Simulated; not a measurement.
# Mg2Cr2O8, PBE: a self-consistent calculation at fixed positions

Program: an electronic-structure code (development build), plane waves with its own PAW datasets. The cell matches entry 1008083 of the Crystallography Open Database, at 1.036 times its volume per atom.

## Input

Lengths are in Å, energies in eV and positions fractional. Keys for the starting density, mixing and convergence are left out.

```yaml
crystal:
  lattice:
    - [2.780637, 4.232922, 0.0]
    - [2.780637, -4.232922, 0.0]
    - [0.0, 0.0, -6.218875]
  atoms:
    - { symbol: Mg, position: [0.0, 0.0, 0.0] }
    - { symbol: Mg, position: [0.0, 0.0, 0.5] }
    - { symbol: Cr, position: [0.355, 0.645, 0.75] }
    - { symbol: Cr, position: [0.645, 0.355, 0.25] }
    - { symbol: O, position: [0.24, 0.76, 0.97] }
    - { symbol: O, position: [0.76, 0.24, 0.47] }
    - { symbol: O, position: [0.76, 0.24, 0.03] }
    - { symbol: O, position: [0.24, 0.76, 0.53] }
    - { symbol: O, position: [0.24, 0.28, 0.75] }
    - { symbol: O, position: [0.76, 0.72, 0.25] }
    - { symbol: O, position: [0.28, 0.24, 0.25] }
    - { symbol: O, position: [0.72, 0.76, 0.75] }
kpoints:
  mp_grid: { grid: [4, 4, 3], shift: [0.5, 0.5, 0.5] }
magnetization:
  spin_polarized: false
scf:
  occupations: { method: fermi_dirac }
  lower_state_search: "off"
hamiltonian:
  pseudopotentials: { kind: paw }
  xc: pbe
basis:
  ecutwfc: 420
```

## Result

- Free energy: -15148.2264 eV per cell, -1262.3522 eV per atom (its zero depends on the PAW datasets)
- Energy extrapolated to zero smearing: -15148.2264 eV per cell
- Valence electrons: 96
- k-points at the start of the run: 12
- Spin: not polarised

Electrons near each atom are the smooth valence density's integral over a sphere (radii in Å: Mg 1.40, Cr 1.40, O 0.95). The spheres may overlap, only waves up to 11 Å⁻¹ are summed, and the values aren't ionic charges.

| Atom | Electrons |
|---|---|
| Mg 1 | 9.49 |
| Mg 2 | 9.49 |
| Cr 3 | 16.10 |
| Cr 4 | 16.10 |
| O 5 | 5.65 |
| O 6 | 5.65 |
| O 7 | 5.65 |
| O 8 | 5.65 |
| O 9 | 5.71 |
| O 10 | 5.71 |
| O 11 | 5.71 |
| O 12 | 5.71 |

Long-wave Fourier components of the smooth valence density, as its integral over the cell times exp(-iG·r), in electrons:

| h k l | d, Å | Re | Im |
|---|---|---|---|
| 0 1 0 | 4.648 | 2.61 | 0.00 |
| 1 0 0 | 4.648 | 2.61 | 0.00 |
| 1 -1 0 | 4.233 | 10.1 | 0.00 |
| 0 1 1 | 3.723 | -20.1 | 0.00 |
| 0 1 -1 | 3.723 | 20.1 | 0.00 |
| 1 0 1 | 3.723 | 20.1 | 0.00 |
| 1 0 -1 | 3.723 | -20.1 | 0.00 |
| 1 -1 1 | 3.499 | -23.7 | 0.00 |
| 1 -1 -1 | 3.499 | 23.7 | 0.00 |
| 0 0 2 | 3.109 | -5.77 | 0.00 |
| 1 1 0 | 2.781 | 31.0 | 0.00 |
| 0 1 2 | 2.584 | 25.3 | 0.00 |
| 0 1 -2 | 2.584 | 25.3 | 0.00 |
| 1 0 2 | 2.584 | 25.3 | 0.00 |

This state isn't known to be the ground state.
